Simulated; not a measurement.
# AuCu3, PBE with spin-orbit coupling: a self-consistent calculation at fixed positions

Program: an electronic-structure code (development build), plane waves with its own PAW datasets. The cell matches entry 5910053 of the Crystallography Open Database, at 1.038 times its volume per atom.

## Input

Lengths are in Å, energies in eV and positions fractional. Keys for the starting density, mixing and convergence are left out.

```yaml
crystal:
  lattice:
    - [3.795479, 0.0, 0.0]
    - [0.0, 3.795479, 0.0]
    - [0.0, 0.0, 3.795479]
  atoms:
    - { symbol: Au, position: [0.0, 0.0, 0.0] }
    - { symbol: Cu, position: [0.0, 0.5, 0.5] }
    - { symbol: Cu, position: [0.5, 0.0, 0.5] }
    - { symbol: Cu, position: [0.5, 0.5, 0.0] }
kpoints:
  mp_grid: { grid: [5, 5, 5], shift: [0.5, 0.5, 0.5] }
magnetization:
  noncollinear: true
  spin_orbit: true
scf:
  occupations: { method: fermi_dirac }
hamiltonian:
  pseudopotentials: { kind: paw_fr }
  xc: pbe
basis:
  ecutwfc: 420
```

## Result

- Free energy: -33063.6451 eV per cell, -8265.9113 eV per atom (its zero depends on the PAW datasets)
- Energy extrapolated to zero smearing: -33063.6211 eV per cell
- Valence electrons: 76
- k-points at the start of the run: 10
- Spin: spinor wavefunctions, with every site's spin moment under 0.01 μB

Electrons near each atom are the smooth valence density's integral over a sphere (radii in Å: Au 1.40, Cu 1.40). The spheres may overlap, only waves up to 11 Å⁻¹ are summed, and the values aren't ionic charges.

| Atom | Electrons |
|---|---|
| Au 1 | 18.12 |
| Cu 2 | 18.71 |
| Cu 3 | 18.71 |
| Cu 4 | 18.71 |

Long-wave Fourier components of the smooth valence density, as its integral over the cell times exp(-iG·r), in electrons:

| h k l | d, Å | Re | Im |
|---|---|---|---|
| 0 0 1 | 3.796 | -2.07 | 0.00 |
| 0 1 0 | 3.796 | -2.07 | 0.00 |
| 1 0 0 | 3.796 | -2.07 | 0.00 |
| 0 1 1 | 2.684 | -3.32 | 0.00 |
| 0 1 -1 | 2.684 | -3.32 | 0.00 |
| 1 0 1 | 2.684 | -3.32 | 0.00 |
| 1 0 -1 | 2.684 | -3.32 | 0.00 |
| 1 1 0 | 2.684 | -3.32 | 0.00 |
| 1 -1 0 | 2.684 | -3.32 | 0.00 |
| 1 1 1 | 2.191 | 44.6 | 0.00 |
| 1 1 -1 | 2.191 | 44.6 | 0.00 |
| 1 -1 1 | 2.191 | 44.6 | 0.00 |
| 1 -1 -1 | 2.191 | 44.6 | 0.00 |
| 0 0 2 | 1.898 | 39.1 | 0.00 |

This state isn't known to be the ground state.
